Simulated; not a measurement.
# NbF6Tl2, HSE06: a self-consistent calculation at fixed positions

Program: an electronic-structure code (development build), plane waves with its own PAW datasets. The cell is a known structure type with other elements put in, then strained and with its atoms displaced. It was generated, and needn't be a real material.

## Input

Lengths are in Å, energies in eV and positions fractional. Keys for the starting density, mixing and convergence are left out.

```yaml
crystal:
  lattice:
    - [2.689719, 4.845687, -0.093719]
    - [-2.917574, 4.97724, -0.048858]
    - [-0.035474, -0.065093, 4.494369]
  atoms:
    - { symbol: Nb, position: [0.003138, 0.998039, 0.005042] }
    - { symbol: F, position: [0.162451, 0.688219, 0.204477] }
    - { symbol: F, position: [0.161333, 0.150467, 0.199669] }
    - { symbol: F, position: [0.68672, 0.161487, 0.203169] }
    - { symbol: F, position: [0.843137, 0.312721, 0.79814] }
    - { symbol: F, position: [0.308765, 0.852556, 0.810451] }
    - { symbol: F, position: [0.850215, 0.848765, 0.797696] }
    - { symbol: Tl, position: [0.328207, 0.336002, 0.668823] }
    - { symbol: Tl, position: [0.658759, 0.668982, 0.325732] }
kpoints:
  mp_grid: { grid: [2, 2, 3], shift: [0, 0, 0] }
magnetization:
  spin_polarized: false
scf:
  occupations: { method: fermi_dirac }
hamiltonian:
  pseudopotentials: { kind: paw }
  xc: hse06
basis:
  ecutwfc: 420
```

## Result

The hybrid ran on the mesh above. Its free energy and density were then corrected to a 4×4×4 mesh, by adding the change that a PBE run showed between the two meshes.

- Free energy: -32298.6243 eV per cell, -3588.7360 eV per atom (its zero depends on the PAW datasets)
- Valence electrons: 81
- k-points at the start of the run: 8
- Spin: not polarised

Electrons near each atom are the smooth valence density's integral over a sphere (radii in Å: Nb 1.40, F 0.96, Tl 1.40). The spheres may overlap, only waves up to 11 Å⁻¹ are summed, and the values aren't ionic charges.

| Atom | Electrons |
|---|---|
| Nb 1 | 14.75 |
| F 2 | 6.90 |
| F 3 | 6.94 |
| F 4 | 6.90 |
| F 5 | 6.87 |
| F 6 | 6.94 |
| F 7 | 6.94 |
| Tl 8 | 11.20 |
| Tl 9 | 11.20 |

Long-wave Fourier components of the smooth valence density, as its integral over the cell times exp(-iG·r), in electrons:

| h k l | d, Å | Re | Im |
|---|---|---|---|
| 0 1 0 | 4.966 | 9.49 | -0.04 |
| 1 1 0 | 4.906 | 9.88 | -0.53 |
| 1 0 0 | 4.769 | 8.79 | -1.01 |
| 0 0 1 | 4.492 | 11.8 | -0.62 |
| 1 1 -1 | 3.363 | 17.9 | -0.08 |
| 0 1 1 | 3.332 | 18.0 | 0.27 |
| 0 1 -1 | 3.332 | 9.80 | 0.46 |
| 1 0 -1 | 3.318 | 10.1 | -1.36 |
| 1 1 1 | 3.265 | 9.64 | -1.44 |
| 1 0 1 | 3.224 | 16.1 | 0.64 |
| 1 2 0 | 2.884 | 9.67 | -0.07 |
| 1 -1 0 | 2.801 | 8.90 | -0.34 |
| 2 1 0 | 2.768 | 8.86 | 1.14 |
| 0 2 0 | 2.483 | -13.7 | 0.64 |

This state isn't known to be the ground state.
